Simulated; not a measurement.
# O6Ba2B2Ca, a composed functional: a self-consistent calculation at fixed positions

Program: an electronic-structure code (development build), plane waves with its own PAW datasets. The cell is strained, with displaced atoms. It was generated, and needn't be a real material.

## Input

Lengths are in Å, energies in eV and positions fractional. Keys for the starting density, mixing and convergence are left out.

```yaml
crystal:
  lattice:
    - [0.040834, 5.431874, -0.155494]
    - [4.85743, -2.679718, 0.183709]
    - [-1.689022, 2.869691, -5.715002]
  atoms:
    - { symbol: O, position: [0.28284, 0.385763, 0.825081] }
    - { symbol: O, position: [0.722755, 0.615691, 0.171035] }
    - { symbol: Ba, position: [0.207849, 0.736891, 0.317817] }
    - { symbol: Ba, position: [0.787703, 0.264895, 0.684495] }
    - { symbol: O, position: [0.302336, 0.756534, 0.721817] }
    - { symbol: O, position: [0.263154, 0.233163, 0.267804] }
    - { symbol: O, position: [0.703852, 0.239585, 0.274687] }
    - { symbol: O, position: [0.743443, 0.761079, 0.725924] }
    - { symbol: B, position: [0.431364, 0.624673, 0.750697] }
    - { symbol: B, position: [0.564879, 0.373152, 0.250664] }
    - { symbol: Ca, position: [0.002357, 0.996725, 0.99823] }
kpoints:
  mp_grid: { grid: [4, 4, 3], shift: [0.5, 0.0, 0.5] }
magnetization:
  spin_polarized: false
scf:
  occupations: { method: cold, width: 0.1772 }
  lower_state_search: "off"
hamiltonian:
  pseudopotentials: { kind: paw }
  xc: { exchange: { rpw86: 0.89, rpbe: 0.11 }, correlation: pbesol }
basis:
  ecutwfc: 420
```

## Result

- Free energy: -17638.8850 eV per cell, -1603.5350 eV per atom (its zero depends on the PAW datasets)
- Energy extrapolated to zero smearing: -17638.8850 eV per cell
- Valence electrons: 72
- k-points at the start of the run: 24
- Spin: not polarised

Electrons near each atom are the smooth valence density's integral over a sphere (radii in Å: O 0.95, Ba 1.40, B 1.15, Ca 1.40). The spheres may overlap, only waves up to 11 Å⁻¹ are summed, and the values aren't ionic charges.

| Atom | Electrons |
|---|---|
| O 1 | 5.87 |
| O 2 | 5.84 |
| Ba 3 | 7.39 |
| Ba 4 | 7.39 |
| O 5 | 5.92 |
| O 6 | 5.85 |
| O 7 | 5.89 |
| O 8 | 5.83 |
| B 9 | 5.27 |
| B 10 | 5.11 |
| Ca 11 | 8.74 |

Long-wave Fourier components of the smooth valence density, as the integral over the cell of the density times exp(-iG·r), in electrons:

| h k l | d, Å | Re | Im |
|---|---|---|---|
| 0 0 1 | 5.592 | 4.32 | 0.15 |
| 0 1 0 | 4.636 | -3.00 | 0.21 |
| 1 -1 1 | 4.616 | 1.05 | -0.05 |
| 1 0 0 | 4.552 | 0.94 | 0.03 |
| 0 1 -1 | 4.285 | 10.8 | 0.24 |
| 1 0 1 | 4.210 | 6.09 | -0.21 |
| 1 -1 0 | 3.990 | 6.32 | -0.62 |
| 1 -1 2 | 3.244 | 2.96 | -0.26 |
| 0 1 1 | 3.122 | -5.45 | -0.47 |
| 1 0 -1 | 3.100 | 2.69 | 0.09 |
| 0 1 -2 | 2.813 | 4.35 | 0.18 |
| 1 1 0 | 2.808 | 7.86 | 0.18 |
| 0 0 2 | 2.796 | -22.5 | -0.44 |
| 1 0 2 | 2.789 | 21.2 | 0.17 |

This state isn't known to be the ground state.
